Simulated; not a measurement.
# Bi2Cl4Cu2S2, PBE: a self-consistent calculation at fixed positions

Program: an electronic-structure code (development build), plane waves with its own PAW datasets. The cell is strained, with displaced atoms. It was generated, and needn't be a real material.

## Input

Lengths are in Å, energies in eV and positions fractional. Keys for the starting density, mixing and convergence are left out.

```yaml
crystal:
  lattice:
    - [4.127974, -0.077456, -0.057361]
    - [2.188748, -6.459599, 0.09008]
    - [0.124245, 0.159703, -8.425635]
  atoms:
    - { symbol: Bi, position: [0.277317, 0.418044, 0.750762] }
    - { symbol: Bi, position: [0.668402, 0.57814, 0.244595] }
    - { symbol: Cl, position: [0.332297, 0.277445, 0.431909] }
    - { symbol: Cl, position: [0.634755, 0.666164, 0.908584] }
    - { symbol: Cl, position: [0.650989, 0.696317, 0.561651] }
    - { symbol: Cl, position: [0.30847, 0.325773, 0.088736] }
    - { symbol: Cu, position: [0.998628, 0.996607, 0.514666] }
    - { symbol: Cu, position: [0.03731, 0.996131, 0.003915] }
    - { symbol: S, position: [0.980978, 0.103497, 0.722778] }
    - { symbol: S, position: [0.05022, 0.873537, 0.254537] }
kpoints:
  mp_grid: { grid: [5, 3, 2], shift: [0.0, 0.5, 0.0] }
magnetization:
  spin_polarized: false
scf:
  occupations: { method: fermi_dirac }
  lower_state_search: "off"
hamiltonian:
  pseudopotentials: { kind: paw }
  xc: pbe
basis:
  ecutwfc: 420
```

## Result

- Free energy: -44169.7358 eV per cell, -4416.9736 eV per atom (its zero depends on the PAW datasets)
- Energy extrapolated to zero smearing: -44169.7339 eV per cell
- Valence electrons: 108
- k-points at the start of the run: 16
- Spin: not polarised

Electrons near each atom are the smooth valence density's integral over a sphere (radii in Å: Bi 1.40, Cl 1.28, Cu 1.40, S 1.32). The spheres may overlap, only waves up to 11 Å⁻¹ are summed, and the values aren't ionic charges.

| Atom | Electrons |
|---|---|
| Bi 1 | 12.51 |
| Bi 2 | 12.55 |
| Cl 3 | 6.18 |
| Cl 4 | 6.20 |
| Cl 5 | 6.19 |
| Cl 6 | 6.20 |
| Cu 7 | 18.96 |
| Cu 8 | 18.24 |
| S 9 | 5.72 |
| S 10 | 5.34 |

Long-wave Fourier components of the smooth valence density, as its integral over the cell times exp(-iG·r), in electrons:

| h k l | d, Å | Re | Im |
|---|---|---|---|
| 0 0 1 | 8.418 | -1.47 | 1.03 |
| 0 1 0 | 6.414 | 12.2 | 0.65 |
| 0 1 -1 | 5.199 | -10.6 | -0.64 |
| 0 1 1 | 5.010 | 4.57 | 1.81 |
| 0 0 2 | 4.209 | 15.2 | -5.21 |
| 1 1 0 | 3.972 | 24.3 | -5.44 |
| 1 0 0 | 3.882 | 22.5 | -6.51 |
| 1 1 1 | 3.615 | -7.33 | -4.75 |
| 0 1 -2 | 3.583 | 39.9 | 4.12 |
| 1 0 1 | 3.580 | 8.04 | -0.81 |
| 1 1 -1 | 3.569 | 9.14 | -2.56 |
| 1 0 -1 | 3.474 | -9.06 | -7.27 |
| 0 1 2 | 3.459 | 37.1 | -3.29 |
| 0 2 0 | 3.207 | 28.9 | 0.37 |

This state isn't known to be the ground state.
